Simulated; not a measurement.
# NdPb3, r2SCAN: a self-consistent calculation at fixed positions

Program: an electronic-structure code (development build), plane waves with its own PAW datasets. The cell is a known structure type with other elements put in, then strained and with its atoms displaced. It was generated, and needn't be a real material.

## Input

Lengths are in Å, energies in eV and positions fractional. Keys for the starting density, mixing and convergence are left out.

```yaml
crystal:
  lattice:
    - [4.805816, 0.145173, -0.101042]
    - [0.145173, 5.145281, -0.003925]
    - [-0.101042, -0.003925, 5.066156]
  atoms:
    - { symbol: Nd, position: [0.978147, 0.003511, 0.01019] }
    - { symbol: Pb, position: [0.998324, 0.499544, 0.49064] }
    - { symbol: Pb, position: [0.49874, 0.000697, 0.486524] }
    - { symbol: Pb, position: [0.5178, 0.490189, 0.994691] }
kpoints:
  mp_grid: { grid: [4, 4, 4], shift: [0.5, 0.5, 0.5] }
magnetization:
  spin_polarized: false
scf:
  occupations: { method: fermi_dirac }
  lower_state_search: standard
hamiltonian:
  pseudopotentials: { kind: paw }
  xc: r2scan
basis:
  ecutwfc: 500
```

## Result

- Free energy: -43106.8620 eV per cell, -10776.7155 eV per atom (its zero depends on the PAW datasets)
- Energy extrapolated to zero smearing: -43106.6843 eV per cell
- Valence electrons: 56
- k-points at the start of the run: 32
- Spin: not polarised

Electrons near each atom are the smooth valence density's integral over a sphere (radii in Å: Nd 1.40, Pb 1.40). The spheres may overlap, only waves up to 11 Å⁻¹ are summed, and the values aren't ionic charges.

| Atom | Electrons |
|---|---|
| Nd 1 | 11.48 |
| Pb 2 | 12.01 |
| Pb 3 | 12.03 |
| Pb 4 | 12.03 |

Long-wave Fourier components of the smooth valence density, as the integral over the cell of the density times exp(-iG·r), in electrons:

| h k l | d, Å | Re | Im |
|---|---|---|---|
| 0 1 0 | 5.139 | -0.63 | -0.99 |
| 0 0 1 | 5.063 | -0.64 | -1.87 |
| 1 0 0 | 4.797 | -0.78 | 2.59 |
| 1 1 0 | 3.613 | -0.99 | 0.33 |
| 0 1 1 | 3.607 | -0.96 | -1.72 |
| 0 1 -1 | 3.606 | -0.96 | 0.39 |
| 1 0 -1 | 3.555 | -1.04 | 2.62 |
| 1 0 1 | 3.413 | -1.05 | 1.42 |
| 1 -1 0 | 3.409 | -1.28 | -0.41 |
| 1 1 -1 | 2.985 | 28.7 | -0.39 |
| 1 1 1 | 2.899 | 27.8 | 1.35 |
| 1 -1 -1 | 2.867 | 27.1 | -0.95 |
| 1 -1 1 | 2.790 | 26.4 | 0.73 |
| 0 2 0 | 2.569 | 23.9 | 0.51 |

This state isn't known to be the ground state. Spin polarisation was switched off, and a magnetic state may lie much lower.
